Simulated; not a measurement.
# V4O4H4I4, r2SCAN: a self-consistent calculation at fixed positions

Program: an electronic-structure code (development build), plane waves with its own PAW datasets. The cell is a known structure type with other elements put in, at an estimated volume. It was generated, and needn't be a real material.

## Input

Lengths are in Å, energies in eV and positions fractional. Keys for the starting density, mixing and convergence are left out.

```yaml
crystal:
  lattice:
    - [12.062511, 0.0, 0.0]
    - [0.0, 3.658442, 0.0]
    - [0.0, 0.0, 5.568101]
  atoms:
    - { symbol: V, position: [0.1322, 0.75, 0.5109] }
    - { symbol: V, position: [0.3678, 0.25, 0.0109] }
    - { symbol: V, position: [0.6322, 0.75, 0.9891] }
    - { symbol: V, position: [0.8678, 0.25, 0.4891] }
    - { symbol: O, position: [0.4517, 0.75, 0.7816] }
    - { symbol: O, position: [0.0483, 0.25, 0.2816] }
    - { symbol: O, position: [0.9517, 0.75, 0.7184] }
    - { symbol: O, position: [0.5483, 0.25, 0.2184] }
    - { symbol: H, position: [0.9247, 0.75, 0.916] }
    - { symbol: H, position: [0.5753, 0.25, 0.416] }
    - { symbol: H, position: [0.4247, 0.75, 0.584] }
    - { symbol: H, position: [0.0753, 0.25, 0.084] }
    - { symbol: I, position: [0.2047, 0.25, 0.7473] }
    - { symbol: I, position: [0.2953, 0.75, 0.2473] }
    - { symbol: I, position: [0.7047, 0.25, 0.7527] }
    - { symbol: I, position: [0.7953, 0.75, 0.2527] }
kpoints:
  mp_grid: { grid: [2, 5, 3], shift: [0.0, 0.0, 0.0] }
magnetization:
  spin_polarized: false
scf:
  occupations: { method: fermi_dirac }
  lower_state_search: "off"
hamiltonian:
  pseudopotentials: { kind: paw }
  xc: r2scan
basis:
  ecutwfc: 500
```

## Result

- Free energy: -44110.5075 eV per cell, -2756.9067 eV per atom (its zero depends on the PAW datasets)
- Energy extrapolated to zero smearing: -44110.2323 eV per cell
- Valence electrons: 148
- k-points at the start of the run: 12
- Spin: not polarised

Electrons near each atom are the smooth valence density's integral over a sphere (radii in Å: V 1.40, O 0.95, H 0.66, I 1.40). The spheres may overlap, only waves up to 11 Å⁻¹ are summed, and the values aren't ionic charges.

| Atom | Electrons |
|---|---|
| V 1 | 12.34 |
| V 2 | 12.34 |
| V 3 | 12.34 |
| V 4 | 12.34 |
| O 5 | 5.63 |
| O 6 | 5.63 |
| O 7 | 5.63 |
| O 8 | 5.63 |
| H 9 | 0.71 |
| H 10 | 0.71 |
| H 11 | 0.71 |
| H 12 | 0.71 |
| I 13 | 15.46 |
| I 14 | 15.46 |
| I 15 | 15.46 |
| I 16 | 15.46 |

Long-wave Fourier components of the smooth valence density, as its integral over the cell times exp(-iG·r), in electrons:

| h k l | d, Å | Re | Im |
|---|---|---|---|
| 2 0 0 | 6.031 | -33.0 | 0.00 |
| 1 0 1 | 5.056 | -31.1 | 0.00 |
| 1 0 -1 | 5.056 | -31.1 | 0.00 |
| 2 0 1 | 4.091 | 17.0 | 0.00 |
| 2 0 -1 | 4.091 | -17.0 | 0.00 |
| 3 0 1 | 3.260 | 27.2 | 0.00 |
| 3 0 -1 | 3.260 | 27.2 | 0.00 |
| 2 1 0 | 3.128 | -0.51 | 0.00 |
| 2 -1 0 | 3.128 | 0.51 | 0.00 |
| 0 1 1 | 3.058 | 19.6 | 0.00 |
| 0 1 -1 | 3.058 | -19.6 | 0.00 |
| 4 0 0 | 3.016 | -10.3 | 0.00 |
| 1 1 1 | 2.964 | -23.6 | 0.00 |
| 1 1 -1 | 2.964 | -23.6 | 0.00 |

This state isn't known to be the ground state.
